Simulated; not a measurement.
# C2H2Cl, HSE06: a self-consistent calculation at fixed positions

Program: an electronic-structure code (development build), plane waves with its own PAW datasets. The system is an isolated atom, molecule or cluster in a periodic box.

## Input

Lengths are in Å, energies in eV and positions fractional. Keys for the starting density, mixing and convergence are left out.

```yaml
crystal:
  lattice:
    - [10.193288, 0.0, 0.0]
    - [0.0, 11.408805, 0.0]
    - [0.0, 0.0, 11.369468]
  atoms:
    - { symbol: C, position: [0.51633742, 0.431337326, 0.46228926] }
    - { symbol: C, position: [0.559131369, 0.537440294, 0.485630956], spin: 1.0 }
    - { symbol: H, position: [0.440868631, 0.391804632, 0.514014398] }
    - { symbol: H, position: [0.557534019, 0.38449041, 0.388698497] }
    - { symbol: Cl, position: [0.492971629, 0.61550959, 0.611301503] }
kpoints:
  mp_grid: { grid: [1, 1, 1], shift: [0, 0, 0] }
magnetization:
  spin_polarized: true
scf:
  occupations: { method: fermi_dirac }
hamiltonian:
  pseudopotentials: { kind: paw }
  xc: hse06
basis:
  ecutwfc: 420
```

## Result

- Free energy: -1611.1041 eV per cell, -322.2208 eV per atom (its zero depends on the PAW datasets)
- Valence electrons: 17
- k-points at the start of the run: 1
- Spin: collinear
- Total spin moment of the cell: about 1.0 μB

Electrons near each atom are the smooth valence density's integral over a sphere (radii in Å: C 1.06, H 0.66, Cl 1.28). The spheres may overlap, only waves up to 11 Å⁻¹ are summed, and the values aren't ionic charges. The spin moments are the program's own, from other spheres that don't overlap.

| Atom | Electrons | Spin moment, μB |
|---|---|---|
| C 1 | 4.65 | -0.01 |
| C 2 | 4.02 | 0.28 |
| H 3 | 0.88 | 0.02 |
| H 4 | 0.87 | 0.01 |
| Cl 5 | 6.26 | 0.08 |

Long-wave Fourier components of the smooth valence density, as its integral over the cell times exp(-iG·r), in electrons:

| h k l | d, Å | Re | Im |
|---|---|---|---|
| 0 1 0 | 11.409 | -13.7 | 2.57 |
| 0 0 1 | 11.370 | -14.4 | 2.55 |
| 1 0 0 | 10.193 | -15.7 | 1.49 |
| 0 1 1 | 8.053 | 8.39 | -3.17 |
| 0 1 -1 | 8.053 | 15.0 | -0.01 |
| 1 1 0 | 7.601 | 12.7 | -3.78 |
| 1 -1 0 | 7.601 | 12.5 | 0.97 |
| 1 0 1 | 7.590 | 13.8 | -3.81 |
| 1 0 -1 | 7.590 | 12.7 | 1.01 |
| 1 1 1 | 6.319 | -8.09 | 4.24 |
| 1 1 -1 | 6.319 | -13.4 | 1.33 |
| 1 -1 1 | 6.319 | -14.3 | 1.41 |
| 1 -1 -1 | 6.319 | -7.23 | -1.67 |
| 0 2 0 | 5.704 | 6.27 | -2.96 |

This state isn't known to be the ground state.
